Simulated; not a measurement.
# Ga2C3, a composed functional with spin-orbit coupling: a self-consistent calculation at fixed positions

Program: an electronic-structure code (development build), plane waves with its own PAW datasets. The cell is a known structure type with other elements put in, then strained and with its atoms displaced. It was generated, and needn't be a real material.

## Input

Lengths are in Å, energies in eV and positions fractional. Keys for the starting density, mixing and convergence are left out.

```yaml
crystal:
  lattice:
    - [2.455209, 2.447326, 0.008472]
    - [2.445056, -2.43689, -0.025695]
    - [-1.227433, -0.037786, -5.016535]
  atoms:
    - { symbol: Ga, position: [0.802171, 0.80436, 0.19209] }
    - { symbol: Ga, position: [0.169938, 0.197086, 0.792133] }
    - { symbol: C, position: [0.314044, 0.304406, 0.252533] }
    - { symbol: C, position: [0.707408, 0.699287, 0.732781] }
    - { symbol: C, position: [0.48025, 0.499099, 0.499839] }
kpoints:
  mp_grid: { grid: [3, 3, 2], shift: [0, 0, 0] }
magnetization:
  noncollinear: true
  spin_orbit: true
scf:
  occupations: { method: fermi_dirac }
hamiltonian:
  pseudopotentials: { kind: paw_fr }
  xc:
    exchange: pbe
    correlation: pbe
    exx: { coeff: 0.22, omega: 0.303 }
basis:
  ecutwfc: 420
```

## Result

The hybrid ran on the mesh above. Its free energy and density were then corrected to a 5×5×4 mesh, by adding the change that a PBE run showed between the two meshes.

- Free energy: -8312.7152 eV per cell, -1662.5430 eV per atom (its zero depends on the PAW datasets)
- Valence electrons: 38
- k-points at the start of the run: 10
- Spin: spinor wavefunctions, with every site's spin moment under 0.01 μB

Electrons near each atom are the smooth valence density's integral over a sphere (radii in Å: Ga 1.40, C 1.06). The spheres may overlap, only waves up to 11 Å⁻¹ are summed, and the values aren't ionic charges.

| Atom | Electrons |
|---|---|
| Ga 1 | 11.85 |
| Ga 2 | 11.88 |
| C 3 | 3.98 |
| C 4 | 3.98 |
| C 5 | 4.41 |

Long-wave Fourier components of the smooth valence density, as its integral over the cell times exp(-iG·r), in electrons:

| h k l | d, Å | Re | Im |
|---|---|---|---|
| 0 0 1 | 5.020 | 3.19 | 0.32 |
| 1 0 0 | 3.412 | 3.49 | 0.49 |
| 0 1 0 | 3.409 | 2.13 | -0.02 |
| 1 0 -1 | 3.088 | -6.76 | -0.76 |
| 0 1 -1 | 3.053 | -7.61 | 0.55 |
| 0 1 1 | 2.634 | 15.0 | 0.65 |
| 1 0 1 | 2.614 | 14.7 | 2.62 |
| 0 0 2 | 2.510 | -15.1 | -1.67 |
| 1 -1 0 | 2.442 | 21.2 | 1.47 |
| 1 1 0 | 2.382 | -12.5 | -0.52 |
| 1 1 -1 | 2.379 | -17.3 | -0.43 |
| 1 0 -2 | 2.219 | -13.8 | -0.12 |
| 1 -1 -1 | 2.208 | 4.14 | 0.10 |
| 0 1 -2 | 2.193 | -13.0 | 1.21 |

This state isn't known to be the ground state.
